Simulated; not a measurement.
# Ti2C, a composed functional: a self-consistent calculation at fixed positions

Program: an electronic-structure code (development build), plane waves with its own PAW datasets. The cell is a known structure type with other elements put in, at an estimated volume. It was generated, and needn't be a real material.

## Input

Lengths are in Å, energies in eV and positions fractional. Keys for the starting density, mixing and convergence are left out.

```yaml
crystal:
  lattice:
    - [0.0, 2.42487, 2.42487]
    - [2.42487, 0.0, 2.42487]
    - [2.42487, 2.42487, 0.0]
  atoms:
    - { symbol: Ti, position: [0.25, 0.25, 0.25] }
    - { symbol: Ti, position: [0.75, 0.75, 0.75] }
    - { symbol: C, position: [0.0, 0.0, 0.0] }
kpoints:
  mp_grid: { grid: [6, 6, 6], shift: [0.0, 0.0, 0.0] }
magnetization:
  spin_polarized: false
scf:
  occupations: { method: cold, width: 0.0183 }
  lower_state_search: "off"
hamiltonian:
  pseudopotentials: { kind: paw }
  xc: { exchange: pbe, correlation: pbe }
basis:
  ecutwfc: 420
```

## Result

- Free energy: -5249.6994 eV per cell, -1749.8998 eV per atom (its zero depends on the PAW datasets)
- Energy extrapolated to zero smearing: -5249.6992 eV per cell
- Valence electrons: 28
- k-points at the start of the run: 16
- Spin: not polarised

Electrons near each atom are the smooth valence density's integral over a sphere (radii in Å: Ti 1.40, C 1.06). The spheres may overlap, only waves up to 11 Å⁻¹ are summed, and the values aren't ionic charges.

| Atom | Electrons |
|---|---|
| Ti 1 | 12.26 |
| Ti 2 | 12.26 |
| C 3 | 4.30 |

Long-wave Fourier components of the smooth valence density, as its integral over the cell times exp(-iG·r), in electrons:

| h k l | d, Å | Re | Im |
|---|---|---|---|
| 0 0 1 | 2.800 | 2.29 | 0.00 |
| 0 1 0 | 2.800 | 2.29 | 0.00 |
| 1 0 0 | 2.800 | 2.29 | 0.00 |
| 1 1 1 | 2.800 | 2.29 | 0.00 |
| 0 1 1 | 2.425 | -10.3 | 0.00 |
| 1 0 1 | 2.425 | -10.3 | 0.00 |
| 1 1 0 | 2.425 | -10.3 | 0.00 |
| 1 2 1 | 1.715 | 8.52 | 0.00 |
| 2 1 1 | 1.715 | 8.52 | 0.00 |
| 0 1 -1 | 1.715 | 8.52 | 0.00 |
| 1 0 -1 | 1.715 | 8.52 | 0.00 |
| 1 1 2 | 1.715 | 8.52 | 0.00 |
| 1 -1 0 | 1.715 | 8.52 | 0.00 |
| 0 1 2 | 1.462 | 0.36 | 0.00 |

This state isn't known to be the ground state.
